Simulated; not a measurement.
# Mg2Sb2SrZn, a composed functional: a self-consistent calculation at fixed positions

Program: an electronic-structure code (development build), plane waves with its own PAW datasets. The cell is a crystal's, with a point defect. It was generated, and needn't be a real material.

## Input

Lengths are in Å, energies in eV and positions fractional. Keys for the starting density, mixing and convergence are left out.

```yaml
crystal:
  lattice:
    - [5.040694, -0.004957, 0.004704]
    - [-2.52464, 4.320914, -0.009378]
    - [0.007837, -0.013515, 8.379726]
  atoms:
    - { symbol: Mg, position: [0.354684, 0.676746, 0.631276] }
    - { symbol: Mg, position: [0.665211, 0.344668, 0.364898] }
    - { symbol: Sb, position: [0.333573, 0.664305, 0.26339] }
    - { symbol: Sb, position: [0.663789, 0.323886, 0.741026] }
    - { symbol: Sr, position: [0.991768, 0.999248, 0.990086] }
    - { symbol: Zn, position: [0.877519, 0.929201, 0.433421] }
kpoints:
  mp_grid: { grid: [4, 4, 2], shift: [0.0, 0.5, 0.5] }
magnetization:
  spin_polarized: false
scf:
  occupations: { method: fermi_dirac }
  lower_state_search: "off"
hamiltonian:
  pseudopotentials: { kind: paw }
  xc:
    exchange: { pbe: { weight: 1.0, kappa: 0.745, mu: 0.1028 } }
    correlation: lyp
basis:
  ecutwfc: 420
```

## Result

- Free energy: -23303.0809 eV per cell, -3883.8468 eV per atom (its zero depends on the PAW datasets)
- Energy extrapolated to zero smearing: -23303.0718 eV per cell
- Valence electrons: 72
- k-points at the start of the run: 16
- Spin: not polarised

Electrons near each atom are the smooth valence density's integral over a sphere (radii in Å: Mg 1.40, Sb 1.40, Sr 1.40, Zn 1.40). The spheres may overlap, only waves up to 11 Å⁻¹ are summed, and the values aren't ionic charges.

| Atom | Electrons |
|---|---|
| Mg 1 | 8.77 |
| Mg 2 | 8.85 |
| Sb 3 | 13.16 |
| Sb 4 | 13.15 |
| Sr 5 | 7.94 |
| Zn 6 | 11.16 |

Long-wave Fourier components of the smooth valence density, as its integral over the cell times exp(-iG·r), in electrons:

| h k l | d, Å | Re | Im |
|---|---|---|---|
| 0 0 1 | 8.380 | -16.2 | -4.18 |
| 1 -1 0 | 4.357 | -2.85 | 3.73 |
| 1 0 0 | 4.350 | -7.13 | 7.77 |
| 0 1 0 | 4.318 | -3.73 | 4.43 |
| 0 0 2 | 4.190 | -11.1 | 8.65 |
| 1 -1 1 | 3.871 | 12.0 | -6.70 |
| 1 -1 -1 | 3.861 | -6.31 | 0.97 |
| 1 0 -1 | 3.861 | 12.3 | -2.63 |
| 1 0 1 | 3.861 | 0.03 | -8.86 |
| 0 1 -1 | 3.844 | -6.48 | -2.76 |
| 0 1 1 | 3.834 | 14.3 | -6.09 |
| 1 -1 2 | 3.025 | 28.2 | 8.54 |
| 1 0 -2 | 3.018 | 32.3 | -1.73 |
| 1 0 2 | 3.018 | 4.58 | 9.48 |

This state isn't known to be the ground state.
